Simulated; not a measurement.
# NiO2H2, a composed functional: a self-consistent calculation at fixed positions

Program: an electronic-structure code (development build), plane waves with its own PAW datasets. The cell matches entry 1548811 of the Crystallography Open Database, at 1.018 times its volume per atom.

## Input

Lengths are in Å, energies in eV and positions fractional. Keys for the starting density, mixing and convergence are left out.

```yaml
crystal:
  lattice:
    - [3.14582717, 0.0, 0.0]
    - [-1.57291358, 2.72436802, 0.0]
    - [0.0, 0.0, 4.63402838]
  atoms:
    - { symbol: Ni, position: [0.0, 0.0, 0.0], spin: 2.0 }
    - { symbol: O, position: [0.3333, 0.6667, 0.2153] }
    - { symbol: O, position: [0.6667, 0.3333, 0.7847] }
    - { symbol: H, position: [0.3333, 0.6667, 0.4537] }
    - { symbol: H, position: [0.6667, 0.3333, 0.5463] }
kpoints:
  mp_grid: { grid: [7, 7, 4], shift: [0, 0, 0] }
magnetization:
  spin_polarized: true
scf:
  occupations: { method: fermi_dirac }
hamiltonian:
  pseudopotentials: { kind: paw }
  xc:
    exchange: hjs_pbesol
    correlation: pbesol
    exx: { coeff: 0.234, omega: 0.282 }
basis:
  ecutwfc: 420
```

## Result

- Free energy: -6968.9944 eV per cell, -1393.7989 eV per atom (its zero depends on the PAW datasets)
- Energy extrapolated to zero smearing: -6968.9944 eV per cell
- Valence electrons: 32
- k-points at the start of the run: 60
- Spin: collinear
- Total spin moment of the cell: about 2.0 μB

Electrons near each atom are the smooth valence density's integral over a sphere (radii in Å: Ni 1.38, O 0.95, H 0.66). The spheres may overlap, only waves up to 11 Å⁻¹ are summed, and the values aren't ionic charges. The spin moments are the program's own, from other spheres that don't overlap.

| Atom | Electrons | Spin moment, μB |
|---|---|---|
| Ni 1 | 17.63 | 1.71 |
| O 2 | 5.77 | 0.07 |
| O 3 | 5.77 | 0.07 |
| H 4 | 0.76 | 0.00 |
| H 5 | 0.76 | 0.00 |

Long-wave Fourier components of the smooth valence density, as its integral over the cell times exp(-iG·r), in electrons:

| h k l | d, Å | Re | Im |
|---|---|---|---|
| 0 0 1 | 4.634 | 16.6 | 0.00 |
| 0 1 0 | 2.724 | 8.22 | 0.00 |
| 1 0 0 | 2.724 | 8.22 | 0.00 |
| 1 -1 0 | 2.724 | 8.22 | 0.00 |
| 0 1 1 | 2.349 | 17.8 | 0.00 |
| 0 1 -1 | 2.349 | 4.97 | 0.00 |
| 1 0 1 | 2.349 | 4.97 | 0.00 |
| 1 0 -1 | 2.349 | 17.8 | 0.00 |
| 1 -1 1 | 2.349 | 17.7 | 0.00 |
| 1 -1 -1 | 2.349 | 4.97 | 0.00 |
| 0 0 2 | 2.317 | 5.59 | 0.00 |
| 0 1 2 | 1.765 | 12.9 | 0.00 |
| 0 1 -2 | 1.765 | 9.95 | 0.00 |
| 1 0 2 | 1.765 | 9.95 | 0.00 |

This state isn't known to be the ground state.
